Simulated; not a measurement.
# SiBaF6, r2SCAN with spin-orbit coupling: a self-consistent calculation at fixed positions

Program: an electronic-structure code (development build), plane waves with its own PAW datasets. The cell is strained, with displaced atoms. It was generated, and needn't be a real material.

## Input

Lengths are in Å, energies in eV and positions fractional. Keys for the starting density, mixing and convergence are left out.

```yaml
crystal:
  lattice:
    - [4.670436, -0.029825, 0.037605]
    - [-0.677115, 4.657887, -0.025475]
    - [-0.606068, -0.764994, 4.576872]
  atoms:
    - { symbol: Si, position: [0.997864, 0.978761, 0.000396] }
    - { symbol: Ba, position: [0.498591, 0.484468, 0.493999] }
    - { symbol: F, position: [0.764333, 0.736333, 0.097468] }
    - { symbol: F, position: [0.08539, 0.746489, 0.767783] }
    - { symbol: F, position: [0.75073, 0.051942, 0.781535] }
    - { symbol: F, position: [0.261776, 0.247944, 0.889052] }
    - { symbol: F, position: [0.245838, 0.915818, 0.266757] }
    - { symbol: F, position: [0.918011, 0.26186, 0.255408] }
kpoints:
  mp_grid: { grid: [4, 4, 4], shift: [0.5, 0.0, 0.0] }
magnetization:
  noncollinear: true
  spin_orbit: true
scf:
  occupations: { method: gaussian, width: 0.1246 }
hamiltonian:
  pseudopotentials: { kind: paw_fr }
  xc: r2scan
basis:
  ecutwfc: 500
```

## Result

- Free energy: -11460.7238 eV per cell, -1432.5905 eV per atom (its zero depends on the PAW datasets)
- Energy extrapolated to zero smearing: -11460.7238 eV per cell
- Valence electrons: 56
- k-points at the start of the run: 32
- Spin: spinor wavefunctions, with every site's spin moment under 0.01 μB

Electrons near each atom are the smooth valence density's integral over a sphere (radii in Å: Si 1.40, Ba 1.40, F 0.96). The spheres may overlap, only waves up to 11 Å⁻¹ are summed, and the values aren't ionic charges.

| Atom | Electrons |
|---|---|
| Si 1 | 9.13 |
| Ba 2 | 7.33 |
| F 3 | 6.90 |
| F 4 | 6.92 |
| F 5 | 6.92 |
| F 6 | 6.80 |
| F 7 | 6.85 |
| F 8 | 6.82 |

Long-wave Fourier components of the smooth valence density, as the integral over the cell of the density times exp(-iG·r), in electrons:

| h k l | d, Å | Re | Im |
|---|---|---|---|
| 0 1 0 | 4.586 | 6.50 | 0.82 |
| 0 0 1 | 4.578 | 7.25 | 0.07 |
| 1 0 0 | 4.568 | 7.37 | -0.16 |
| 0 1 -1 | 3.556 | 5.68 | -0.17 |
| 1 -1 0 | 3.555 | 6.32 | -1.76 |
| 1 0 -1 | 3.499 | 4.64 | 2.35 |
| 1 0 1 | 3.021 | 6.09 | 0.99 |
| 0 1 1 | 2.996 | 4.63 | 2.05 |
| 1 1 0 | 2.990 | 2.94 | 1.22 |
| 1 -1 1 | 2.833 | 4.75 | 1.26 |
| 1 -1 -1 | 2.784 | 6.60 | -1.46 |
| 1 1 -1 | 2.780 | 8.46 | 3.44 |
| 1 1 1 | 2.296 | -25.1 | 1.02 |
| 0 2 0 | 2.293 | -10.4 | 1.25 |

This state isn't known to be the ground state.
